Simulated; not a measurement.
# Cu4S8Y4, PBE: a self-consistent calculation at fixed positions

Program: an electronic-structure code (development build), plane waves with its own PAW datasets. The cell is strained, with displaced atoms. It was generated, and needn't be a real material.

## Input

Lengths are in Å, energies in eV and positions fractional. Keys for the starting density, mixing and convergence are left out.

```yaml
crystal:
  lattice:
    - [13.057991, 0.584201, -0.52558]
    - [0.172885, 3.892003, -0.025985]
    - [-0.245768, -0.041059, 6.139462]
  atoms:
    - { symbol: Cu, position: [0.448642, 0.261209, 0.39222] }
    - { symbol: Cu, position: [0.049677, 0.752221, 0.890415] }
    - { symbol: Cu, position: [0.942479, 0.246333, 0.105305] }
    - { symbol: Cu, position: [0.555571, 0.746829, 0.607162] }
    - { symbol: S, position: [0.462922, 0.24375, 0.763384] }
    - { symbol: S, position: [0.038898, 0.743524, 0.262059] }
    - { symbol: S, position: [0.964276, 0.246176, 0.746055] }
    - { symbol: S, position: [0.537516, 0.753629, 0.237592] }
    - { symbol: "Y", position: [0.132809, 0.238717, 0.492192] }
    - { symbol: "Y", position: [0.367236, 0.748983, 0.992712] }
    - { symbol: "Y", position: [0.63721, 0.25663, 0.012382] }
    - { symbol: "Y", position: [0.864672, 0.754335, 0.504657] }
    - { symbol: S, position: [0.294494, 0.248903, 0.2295] }
    - { symbol: S, position: [0.201902, 0.74252, 0.733003] }
    - { symbol: S, position: [0.79259, 0.250148, 0.265611] }
    - { symbol: S, position: [0.705284, 0.754081, 0.770981] }
kpoints:
  mp_grid: { grid: [2, 5, 3], shift: [0.5, 0.0, 0.5] }
magnetization:
  spin_polarized: false
scf:
  occupations: { method: fermi_dirac }
  lower_state_search: "off"
hamiltonian:
  pseudopotentials: { kind: paw }
  xc: pbe
basis:
  ecutwfc: 420
```

## Result

- Free energy: -49132.5438 eV per cell, -3070.7840 eV per atom (its zero depends on the PAW datasets)
- Energy extrapolated to zero smearing: -49132.5437 eV per cell
- Valence electrons: 168
- k-points at the start of the run: 15
- Spin: not polarised

Electrons near each atom are the smooth valence density's integral over a sphere (radii in Å: Cu 1.40, S 1.32, Y 1.40). The spheres may overlap, only waves up to 11 Å⁻¹ are summed, and the values aren't ionic charges.

| Atom | Electrons |
|---|---|
| Cu 1 | 18.80 |
| Cu 2 | 18.76 |
| Cu 3 | 18.72 |
| Cu 4 | 18.86 |
| S 5 | 5.55 |
| S 6 | 5.56 |
| S 7 | 5.59 |
| S 8 | 5.57 |
| Y 9 | 9.00 |
| Y 10 | 9.01 |
| Y 11 | 9.04 |
| Y 12 | 8.96 |
| S 13 | 5.53 |
| S 14 | 5.59 |
| S 15 | 5.63 |
| S 16 | 5.57 |

Long-wave Fourier components of the smooth valence density, as its integral over the cell times exp(-iG·r), in electrons:

| h k l | d, Å | Re | Im |
|---|---|---|---|
| 1 0 0 | 12.988 | 0.09 | 1.58 |
| 2 0 0 | 6.494 | 52.0 | 0.13 |
| 0 0 1 | 6.124 | 0.59 | -0.11 |
| 1 0 -1 | 5.717 | 26.7 | -0.37 |
| 1 0 1 | 5.377 | 27.3 | 1.44 |
| 2 0 -1 | 4.643 | -26.4 | 1.15 |
| 3 0 0 | 4.330 | -0.03 | 0.74 |
| 2 0 1 | 4.289 | 25.4 | 2.80 |
| 0 1 0 | 3.880 | -0.47 | 0.05 |
| 1 1 0 | 3.811 | 2.35 | 0.46 |
| 3 0 -1 | 3.675 | 47.4 | -1.32 |
| 1 -1 0 | 3.631 | 2.03 | -0.07 |
| 2 1 0 | 3.469 | 26.9 | 0.47 |
| 3 0 1 | 3.410 | 45.6 | 2.38 |

This state isn't known to be the ground state.
